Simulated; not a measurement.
# Se4Ga4, PBE: a self-consistent calculation at fixed positions

Program: an electronic-structure code (development build), plane waves with its own PAW datasets. The cell is strained, with displaced atoms. It was generated, and needn't be a real material.

## Input

Lengths are in Å, energies in eV and positions fractional. Keys for the starting density, mixing and convergence are left out.

```yaml
crystal:
  lattice:
    - [1.845414, 3.425054, 0.007119]
    - [-1.835095, 3.419096, -0.008187]
    - [0.065096, -0.002621, 15.878779]
  atoms:
    - { symbol: Se, position: [0.642136, 0.620463, 0.140003] }
    - { symbol: Se, position: [0.709656, 0.65275, 0.831298] }
    - { symbol: Ga, position: [0.363851, 0.315397, 0.420016] }
    - { symbol: Ga, position: [0.354312, 0.356988, 0.573421] }
    - { symbol: Ga, position: [0.921795, 0.992156, 0.074337] }
    - { symbol: Ga, position: [0.003496, 0.037102, 0.903947] }
    - { symbol: Se, position: [0.048278, 0.029024, 0.360066] }
    - { symbol: Se, position: [0.073517, 0.988932, 0.642242] }
kpoints:
  mp_grid: { grid: [6, 6, 2], shift: [0.0, 0.5, 0.0] }
magnetization:
  spin_polarized: false
scf:
  occupations: { method: fermi_dirac }
  lower_state_search: "off"
hamiltonian:
  pseudopotentials: { kind: paw }
  xc: pbe
basis:
  ecutwfc: 420
```

## Result

- Free energy: -37012.0119 eV per cell, -4626.5015 eV per atom (its zero depends on the PAW datasets)
- Energy extrapolated to zero smearing: -37012.0096 eV per cell
- Valence electrons: 116
- k-points at the start of the run: 36
- Spin: not polarised

Electrons near each atom are the smooth valence density's integral over a sphere (radii in Å: Se 1.40, Ga 1.40). The spheres may overlap, only waves up to 11 Å⁻¹ are summed, and the values aren't ionic charges.

| Atom | Electrons |
|---|---|
| Se 1 | 15.13 |
| Se 2 | 15.07 |
| Ga 3 | 12.25 |
| Ga 4 | 12.15 |
| Ga 5 | 12.08 |
| Ga 6 | 12.00 |
| Se 7 | 15.17 |
| Se 8 | 15.11 |

Long-wave Fourier components of the smooth valence density, as its integral over the cell times exp(-iG·r), in electrons:

| h k l | d, Å | Re | Im |
|---|---|---|---|
| 0 0 1 | 15.878 | -2.88 | 2.79 |
| 0 0 2 | 7.939 | 8.69 | 0.30 |
| 0 0 3 | 5.293 | -5.03 | -8.03 |
| 0 0 4 | 3.970 | -58.2 | -9.46 |
| 1 1 0 | 3.422 | 24.1 | -10.1 |
| 1 1 -1 | 3.345 | 1.36 | -16.1 |
| 1 1 1 | 3.345 | 4.62 | -22.0 |
| 1 0 0 | 3.246 | 17.0 | 1.08 |
| 0 1 0 | 3.237 | 16.7 | -1.77 |
| 1 0 1 | 3.184 | 6.96 | 37.6 |
| 0 1 -1 | 3.177 | 5.43 | 22.0 |
| 0 0 5 | 3.176 | 7.03 | -3.08 |
| 1 0 -1 | 3.175 | 5.87 | 28.4 |
| 0 1 1 | 3.167 | -2.04 | 24.2 |

This state isn't known to be the ground state.
